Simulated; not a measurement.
# TeIZn, PBE: a self-consistent calculation at fixed positions

Program: an electronic-structure code (development build), plane waves with its own PAW datasets. The cell is a known structure type with other elements put in, at an estimated volume. It was generated, and needn't be a real material.

## Input

Lengths are in Å, energies in eV and positions fractional. Keys for the starting density, mixing and convergence are left out.

```yaml
crystal:
  lattice:
    - [4.031592, 0.0, 0.0]
    - [-2.015796, 3.491464, 0.0]
    - [0.0, 0.0, 6.340527]
  atoms:
    - { symbol: Te, position: [0.6667, 0.3333, 0.4227] }
    - { symbol: I, position: [0.3333, 0.6667, 0.7214] }
    - { symbol: Zn, position: [0.0, 0.0, 0.0] }
kpoints:
  mp_grid: { grid: [5, 5, 3], shift: [0.0, 0.0, 0.5] }
magnetization:
  spin_polarized: false
scf:
  occupations: { method: fermi_dirac, width: 0.1183 }
  lower_state_search: "off"
hamiltonian:
  pseudopotentials: { kind: paw }
  xc: pbe
basis:
  ecutwfc: 420
```

## Result

- Free energy: -17810.1846 eV per cell, -5936.7282 eV per atom (its zero depends on the PAW datasets)
- Energy extrapolated to zero smearing: -17810.1120 eV per cell
- Valence electrons: 45
- k-points at the start of the run: 24
- Spin: not polarised

Electrons near each atom are the smooth valence density's integral over a sphere (radii in Å: Te 1.40, I 1.40, Zn 1.40). The spheres may overlap, only waves up to 11 Å⁻¹ are summed, and the values aren't ionic charges.

| Atom | Electrons |
|---|---|
| Te 1 | 14.02 |
| I 2 | 15.06 |
| Zn 3 | 10.86 |

Long-wave Fourier components of the smooth valence density, as its integral over the cell times exp(-iG·r), in electrons:

| h k l | d, Å | Re | Im |
|---|---|---|---|
| 0 0 1 | 6.340 | -4.07 | 8.01 |
| 0 1 0 | 3.491 | -1.87 | 0.68 |
| 1 0 0 | 3.491 | -1.87 | -0.68 |
| 1 -1 0 | 3.491 | -1.88 | 0.68 |
| 0 0 2 | 3.170 | 4.25 | 4.51 |
| 0 1 1 | 3.058 | 1.01 | 2.92 |
| 0 1 -1 | 3.058 | 26.1 | 8.51 |
| 1 0 1 | 3.058 | 26.1 | -8.51 |
| 1 0 -1 | 3.058 | 1.01 | -2.92 |
| 1 -1 1 | 3.058 | 1.02 | 2.91 |
| 1 -1 -1 | 3.058 | 26.1 | 8.51 |
| 0 1 2 | 2.347 | 16.4 | -11.6 |
| 0 1 -2 | 2.347 | 1.22 | -8.46 |
| 1 0 2 | 2.347 | 1.22 | 8.46 |

This state isn't known to be the ground state.
